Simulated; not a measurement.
# FeF2, revPBE: a self-consistent calculation at fixed positions

Program: an electronic-structure code (development build), plane waves with its own PAW datasets. The cell is a known structure type with other elements put in, then strained and with its atoms displaced. It was generated, and needn't be a real material.

## Input

Lengths are in Å, energies in eV and positions fractional. Keys for the starting density, mixing and convergence are left out.

```yaml
crystal:
  lattice:
    - [-0.005165, 2.463141, 2.479873]
    - [2.468436, -0.005125, 2.479833]
    - [2.458228, 2.452893, 0.005083]
  atoms:
    - { symbol: Fe, position: [0.999048, 0.979565, 0.007743] }
    - { symbol: F, position: [0.210213, 0.314982, 0.238851] }
    - { symbol: F, position: [0.712795, 0.763035, 0.804303] }
kpoints:
  mp_grid: { grid: [6, 6, 6], shift: [0.0, 0.5, 0.5] }
magnetization:
  spin_polarized: false
scf:
  occupations: { method: fermi_dirac }
  lower_state_search: "off"
hamiltonian:
  pseudopotentials: { kind: paw }
  xc: revpbe
basis:
  ecutwfc: 420
```

## Result

- Free energy: -6100.9956 eV per cell, -2033.6652 eV per atom (its zero depends on the PAW datasets)
- Energy extrapolated to zero smearing: -6100.9179 eV per cell
- Valence electrons: 30
- k-points at the start of the run: 108
- Spin: not polarised

Electrons near each atom are the smooth valence density's integral over a sphere (radii in Å: Fe 1.40, F 0.96). The spheres may overlap, only waves up to 11 Å⁻¹ are summed, and the values aren't ionic charges.

| Atom | Electrons |
|---|---|
| Fe 1 | 15.65 |
| F 2 | 6.74 |
| F 3 | 6.73 |

Long-wave Fourier components of the smooth valence density, as the integral over the cell of the density times exp(-iG·r), in electrons:

| h k l | d, Å | Re | Im |
|---|---|---|---|
| 1 0 0 | 2.856 | 11.2 | 0.08 |
| 0 1 0 | 2.856 | 9.32 | 1.84 |
| 1 1 1 | 2.848 | 10.5 | 1.03 |
| 0 0 1 | 2.840 | 13.1 | -0.83 |
| 1 1 0 | 2.477 | 0.51 | 1.41 |
| 0 1 1 | 2.466 | 1.12 | 4.42 |
| 1 0 1 | 2.461 | 0.74 | -1.44 |
| 1 2 1 | 1.750 | 13.5 | -0.93 |
| 2 1 1 | 1.748 | 14.0 | 1.37 |
| 1 -1 0 | 1.747 | 13.2 | 2.20 |
| 1 0 -1 | 1.746 | 13.4 | 2.83 |
| 0 1 -1 | 1.744 | 13.5 | 0.60 |
| 1 1 2 | 1.736 | 13.5 | -1.48 |
| 2 1 0 | 1.493 | 6.70 | 1.02 |

This state isn't known to be the ground state. Spin polarisation was switched off, and a magnetic state may lie much lower.
